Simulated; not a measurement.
# PtSe2, a composed functional: a self-consistent calculation at fixed positions

Program: an electronic-structure code (development build), plane waves with its own PAW datasets. The cell is strained, with displaced atoms. It was generated, and needn't be a real material.

## Input

Lengths are in Å, energies in eV and positions fractional. Keys for the starting density, mixing and convergence are left out.

```yaml
crystal:
  lattice:
    - [3.747256, -0.001714, -0.004652]
    - [-1.875112, 3.214434, 0.018689]
    - [-0.006323, 0.025684, 5.055155]
  atoms:
    - { symbol: Pt, position: [0.022408, 0.010273, 0.00254] }
    - { symbol: Se, position: [0.267999, 0.636673, 0.21298] }
    - { symbol: Se, position: [0.645869, 0.305985, 0.746443] }
kpoints:
  mp_grid: { grid: [6, 6, 4], shift: [0.0, 0.5, 0.5] }
magnetization:
  spin_polarized: false
scf:
  occupations: { method: fermi_dirac }
  lower_state_search: "off"
hamiltonian:
  pseudopotentials: { kind: paw }
  xc: { exchange: r2scan, correlation: pbesol }
basis:
  ecutwfc: 500
```

## Result

- Free energy: -23518.9306 eV per cell, -7839.6435 eV per atom (its zero depends on the PAW datasets)
- Energy extrapolated to zero smearing: -23518.9275 eV per cell
- Valence electrons: 50
- k-points at the start of the run: 72
- Spin: not polarised

Electrons near each atom are the smooth valence density's integral over a sphere (radii in Å: Pt 1.40, Se 1.40). The spheres may overlap, only waves up to 11 Å⁻¹ are summed, and the values aren't ionic charges.

| Atom | Electrons |
|---|---|
| Pt 1 | 17.40 |
| Se 2 | 15.47 |
| Se 3 | 15.19 |

Long-wave Fourier components of the smooth valence density, as its integral over the cell times exp(-iG·r), in electrons:

| h k l | d, Å | Re | Im |
|---|---|---|---|
| 0 0 1 | 5.055 | 17.6 | 0.13 |
| 1 -1 0 | 3.239 | -2.25 | -2.12 |
| 1 0 0 | 3.236 | 3.21 | -3.88 |
| 0 1 0 | 3.213 | 0.18 | -2.78 |
| 1 -1 -1 | 2.736 | -7.52 | 0.02 |
| 1 0 1 | 2.729 | -8.37 | -9.16 |
| 0 1 1 | 2.724 | 25.4 | 4.13 |
| 1 0 -1 | 2.722 | 27.5 | 1.32 |
| 1 -1 1 | 2.718 | 24.2 | 2.25 |
| 0 1 -1 | 2.700 | -8.64 | -1.48 |
| 0 0 2 | 2.527 | -9.11 | -5.01 |
| 1 -1 -2 | 2.000 | 13.0 | -1.37 |
| 0 1 2 | 1.996 | 15.8 | 3.72 |
| 1 0 2 | 1.995 | 8.51 | 0.22 |

This state isn't known to be the ground state.
